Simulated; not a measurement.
# Os2Hf2, PBE: a self-consistent calculation at fixed positions

Program: an electronic-structure code (development build), plane waves with its own PAW datasets. The cell is strained, with displaced atoms. It was generated, and needn't be a real material.

## Input

Lengths are in Å, energies in eV and positions fractional. Keys for the starting density, mixing and convergence are left out.

```yaml
crystal:
  lattice:
    - [3.191426, 0.071329, -3.139833]
    - [0.029305, 3.105182, -0.042023]
    - [3.216547, -0.012718, 3.164954]
  atoms:
    - { symbol: Os, position: [0.996011, 0.507667, 0.521037], spin: 2, spin_axis: [1.0, 0.0, 0.0] }
    - { symbol: Os, position: [0.501819, 0.51907, 0.996935], spin: 2, spin_axis: [1.0, 0.0, 0.0] }
    - { symbol: Hf, position: [0.008798, 0.006581, 0.997843] }
    - { symbol: Hf, position: [0.490778, 0.007965, 0.504174] }
kpoints:
  mp_grid: { grid: [4, 6, 4], shift: [0.5, 0.5, 0.5] }
magnetization:
  noncollinear: true
  spin_orbit: false
  spin_spiral: { q: [-0.24, 0.256, 0.276] }
scf:
  occupations: { method: fermi_dirac }
hamiltonian:
  pseudopotentials: { kind: paw }
  xc: pbe
basis:
  ecutwfc: 420
```

## Result

- Free energy: -54213.7427 eV per cell, -13553.4357 eV per atom (its zero depends on the PAW datasets)
- Energy extrapolated to zero smearing: -54213.7307 eV per cell
- Valence electrons: 84
- k-points at the start of the run: 48
- Spin: spinor wavefunctions, with every site's spin moment under 0.01 μB

Electrons near each atom are the smooth valence density's integral over a sphere (radii in Å: Os 1.40, Hf 1.40). The spheres may overlap, only waves up to 11 Å⁻¹ are summed, and the values aren't ionic charges.

| Atom | Electrons |
|---|---|
| Os 1 | 15.17 |
| Os 2 | 15.16 |
| Hf 3 | 24.52 |
| Hf 4 | 24.51 |

Long-wave Fourier components of the smooth valence density, as its integral over the cell times exp(-iG·r), in electrons:

| h k l | d, Å | Re | Im |
|---|---|---|---|
| 0 0 1 | 4.512 | 0.11 | 2.73 |
| 1 0 0 | 4.475 | 0.00 | -1.97 |
| 1 0 1 | 3.204 | 16.9 | 0.79 |
| 1 0 -1 | 3.151 | 16.9 | -0.95 |
| 0 1 0 | 3.104 | 16.9 | -0.04 |
| 1 1 0 | 2.590 | -0.14 | -2.46 |
| 0 1 -1 | 2.565 | 0.03 | 1.21 |
| 0 1 1 | 2.550 | -0.04 | 0.17 |
| 1 -1 0 | 2.513 | 0.06 | -1.59 |
| 0 0 2 | 2.256 | 39.9 | -1.75 |
| 1 1 1 | 2.250 | 39.9 | -3.06 |
| 1 1 -1 | 2.242 | 39.6 | -1.29 |
| 2 0 0 | 2.237 | 39.5 | 0.24 |
| 1 -1 1 | 2.209 | 39.0 | 1.51 |

This state isn't known to be the ground state.
